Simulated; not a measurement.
# KRu4O8, r2SCAN: a self-consistent calculation at fixed positions

Program: an electronic-structure code (development build), plane waves with its own PAW datasets. The cell matches entry 1004080 of the Crystallography Open Database, at 0.971 times its volume per atom.

## Input

Lengths are in Å, energies in eV and positions fractional. Keys for the starting density, mixing and convergence are left out.

```yaml
crystal:
  lattice:
    - [0.0, 0.0, 3.100274]
    - [4.88459, -4.88459, 1.550137]
    - [4.88459, 4.88459, -1.550137]
  atoms:
    - { symbol: K, position: [0.5, 0.0, 0.0] }
    - { symbol: Ru, position: [0.16757, 0.18266, 0.5178] }
    - { symbol: Ru, position: [0.35023, 0.4822, 0.18266] }
    - { symbol: Ru, position: [0.83243, 0.81734, 0.4822] }
    - { symbol: Ru, position: [0.64977, 0.5178, 0.81734] }
    - { symbol: O, position: [0.19834, 0.95073, 0.34741] }
    - { symbol: O, position: [0.14907, 0.65259, 0.95073] }
    - { symbol: O, position: [0.80166, 0.04927, 0.65259] }
    - { symbol: O, position: [0.85093, 0.34741, 0.04927] }
    - { symbol: O, position: [0.15802, 0.38716, 0.7032] }
    - { symbol: O, position: [0.54518, 0.2968, 0.38716] }
    - { symbol: O, position: [0.84198, 0.61284, 0.2968] }
    - { symbol: O, position: [0.45482, 0.7032, 0.61284] }
kpoints:
  mp_grid: { grid: [6, 3, 3], shift: [0.0, 0.5, 0.5] }
magnetization:
  spin_polarized: false
scf:
  occupations: { method: fermi_dirac }
  lower_state_search: "off"
hamiltonian:
  pseudopotentials: { kind: paw }
  xc: r2scan
basis:
  ecutwfc: 500
```

## Result

- Free energy: -29649.2396 eV per cell, -2280.7107 eV per atom (its zero depends on the PAW datasets)
- Energy extrapolated to zero smearing: -29649.1477 eV per cell
- Valence electrons: 121
- k-points at the start of the run: 28
- Spin: not polarised

Electrons near each atom are the smooth valence density's integral over a sphere (radii in Å: K 1.40, Ru 1.40, O 0.95). The spheres may overlap, only waves up to 11 Å⁻¹ are summed, and the values aren't ionic charges.

| Atom | Electrons |
|---|---|
| K 1 | 7.85 |
| Ru 2 | 15.91 |
| Ru 3 | 15.91 |
| Ru 4 | 15.91 |
| Ru 5 | 15.91 |
| O 6 | 5.76 |
| O 7 | 5.76 |
| O 8 | 5.76 |
| O 9 | 5.76 |
| O 10 | 5.80 |
| O 11 | 5.80 |
| O 12 | 5.80 |
| O 13 | 5.80 |

Long-wave Fourier components of the smooth valence density, as its integral over the cell times exp(-iG·r), in electrons:

| h k l | d, Å | Re | Im |
|---|---|---|---|
| 0 0 1 | 6.908 | -16.4 | 0.00 |
| 0 1 0 | 6.908 | -16.4 | 0.00 |
| 0 1 1 | 4.885 | -21.1 | 0.00 |
| 0 1 -1 | 4.885 | -21.1 | 0.00 |
| 0 0 2 | 3.454 | 10.3 | 0.00 |
| 0 2 0 | 3.454 | 10.3 | 0.00 |
| 0 1 2 | 3.089 | 16.6 | 0.00 |
| 0 1 -2 | 3.089 | 31.1 | 0.00 |
| 0 2 1 | 3.089 | 31.1 | 0.00 |
| 0 2 -1 | 3.089 | 16.6 | 0.00 |
| 1 0 0 | 2.955 | -2.26 | 0.00 |
| 1 0 -1 | 2.955 | -2.26 | 0.00 |
| 1 1 0 | 2.955 | -2.26 | 0.00 |
| 1 1 -1 | 2.955 | -2.26 | 0.00 |

This state isn't known to be the ground state.
